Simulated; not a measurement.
# O3BrK, PBE: a self-consistent calculation at fixed positions

Program: an electronic-structure code (development build), plane waves with its own PAW datasets. The cell is a known structure type with other elements put in, at an estimated volume. It was generated, and needn't be a real material.

## Input

Lengths are in Å, energies in eV and positions fractional. Keys for the starting density, mixing and convergence are left out.

```yaml
crystal:
  lattice:
    - [4.384669, 0.0, 0.0]
    - [0.366904, 4.369287, 0.0]
    - [0.366904, 0.337382, 4.356245]
  atoms:
    - { symbol: O, position: [0.625, 0.625, 0.125] }
    - { symbol: O, position: [0.125, 0.625, 0.625] }
    - { symbol: O, position: [0.625, 0.125, 0.625] }
    - { symbol: Br, position: [0.5, 0.5, 0.5] }
    - { symbol: K, position: [0.0, 0.0, 0.0] }
kpoints:
  mp_grid: { grid: [4, 4, 4], shift: [0.0, 0.0, 0.0] }
magnetization:
  spin_polarized: false
scf:
  occupations: { method: methfessel_paxton, width: 0.099 }
  lower_state_search: "off"
hamiltonian:
  pseudopotentials: { kind: paw }
  xc: pbe
basis:
  ecutwfc: 420
```

## Result

- Free energy: -6017.3783 eV per cell, -1203.4757 eV per atom (its zero depends on the PAW datasets)
- Energy extrapolated to zero smearing: -6017.3783 eV per cell
- Valence electrons: 34
- k-points at the start of the run: 13
- Spin: not polarised

Electrons near each atom are the smooth valence density's integral over a sphere (radii in Å: O 0.95, Br 1.40, K 1.40). The spheres may overlap, only waves up to 11 Å⁻¹ are summed, and the values aren't ionic charges.

| Atom | Electrons |
|---|---|
| O 1 | 5.62 |
| O 2 | 5.62 |
| O 3 | 5.62 |
| Br 4 | 7.42 |
| K 5 | 7.92 |

Long-wave Fourier components of the smooth valence density, as its integral over the cell times exp(-iG·r), in electrons:

| h k l | d, Å | Re | Im |
|---|---|---|---|
| 0 0 1 | 4.356 | -1.34 | 3.82 |
| 0 1 0 | 4.356 | -1.34 | 3.82 |
| 1 0 0 | 4.356 | -1.34 | 3.82 |
| 0 1 1 | 3.207 | 8.22 | 4.45 |
| 1 0 1 | 3.207 | 8.22 | 4.45 |
| 1 1 0 | 3.207 | 8.22 | 4.45 |
| 0 1 -1 | 2.968 | 2.96 | 0.00 |
| 1 0 -1 | 2.968 | 2.96 | 0.00 |
| 1 -1 0 | 2.968 | 2.96 | 0.00 |
| 1 1 1 | 2.735 | -6.10 | -8.68 |
| 1 1 -1 | 2.453 | 10.5 | -8.02 |
| 1 -1 1 | 2.453 | 10.5 | -8.02 |
| 1 -1 -1 | 2.453 | 10.5 | 8.02 |
| 0 0 2 | 2.178 | 4.54 | -10.1 |

This state isn't known to be the ground state.
